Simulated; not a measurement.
# BaTiCl3, PBE with spin-orbit coupling: a self-consistent calculation at fixed positions

Program: an electronic-structure code (development build), plane waves with its own PAW datasets. The cell is a known structure type with other elements put in, at an estimated volume. It was generated, and needn't be a real material.

## Input

Lengths are in Å, energies in eV and positions fractional. Keys for the starting density, mixing and convergence are left out.

```yaml
crystal:
  lattice:
    - [4.8854392, 0.0, 0.0]
    - [0.0, 4.8854392, 0.0]
    - [0.0, 0.0, 4.90766952]
  atoms:
    - { symbol: Ba, position: [0.0, 0.0, 0.0] }
    - { symbol: Ti, position: [0.5, 0.5, 0.482], spin: 1, spin_axis: [1.0, 0.0, 0.0] }
    - { symbol: Cl, position: [0.5, 0.5, 0.016] }
    - { symbol: Cl, position: [0.5, 0.0, 0.515] }
    - { symbol: Cl, position: [0.0, 0.5, 0.515] }
kpoints:
  mp_grid: { grid: [4, 4, 4], shift: [0.0, 0.0, 0.5] }
magnetization:
  noncollinear: true
  spin_orbit: true
scf:
  occupations: { method: fermi_dirac }
hamiltonian:
  pseudopotentials: { kind: paw_fr }
  xc: pbe
basis:
  ecutwfc: 420
```

## Result

- Free energy: -11700.0343 eV per cell, -2340.0069 eV per atom (its zero depends on the PAW datasets)
- Energy extrapolated to zero smearing: -11699.9823 eV per cell
- Valence electrons: 43
- k-points at the start of the run: 24
- Spin: spinor wavefunctions
- Total spin moment of the cell: about (2.4, 0.0, 0.0) μB

Electrons near each atom are the smooth valence density's integral over a sphere (radii in Å: Ba 1.40, Ti 1.40, Cl 1.28). The spheres may overlap, only waves up to 11 Å⁻¹ are summed, and the values aren't ionic charges. The spin moments are the program's own, under a smooth weight round each atom that overlaps its neighbours', so an atom can show some of a neighbour's spin and they needn't add up to the total.

| Atom | Electrons | Spin moment (x, y, z), μB |
|---|---|---|
| Ba 1 | 7.33 | 0.02, 0.00, 0.00 |
| Ti 2 | 11.19 | 1.50, 0.00, 0.00 |
| Cl 3 | 6.34 | 0.09, 0.00, 0.00 |
| Cl 4 | 6.32 | 0.08, 0.00, 0.00 |
| Cl 5 | 6.32 | 0.08, 0.00, 0.00 |

Long-wave Fourier components of the smooth valence density, as its integral over the cell times exp(-iG·r), in electrons:

| h k l | d, Å | Re | Im |
|---|---|---|---|
| 0 0 1 | 4.908 | -8.84 | -0.63 |
| 0 1 0 | 4.885 | -8.92 | 0.00 |
| 1 0 0 | 4.885 | -8.92 | 0.00 |
| 0 1 1 | 3.462 | 8.23 | 1.38 |
| 0 1 -1 | 3.462 | 8.23 | -1.38 |
| 1 0 1 | 3.462 | 8.23 | 1.38 |
| 1 0 -1 | 3.462 | 8.23 | -1.38 |
| 1 1 0 | 3.454 | 8.25 | 0.00 |
| 1 -1 0 | 3.454 | 8.25 | 0.00 |
| 1 1 1 | 2.825 | 5.61 | -1.76 |
| 1 1 -1 | 2.825 | 5.61 | 1.76 |
| 1 -1 1 | 2.825 | 5.61 | -1.76 |
| 1 -1 -1 | 2.825 | 5.61 | 1.76 |
| 0 0 2 | 2.454 | 15.4 | -0.01 |

This state isn't known to be the ground state.
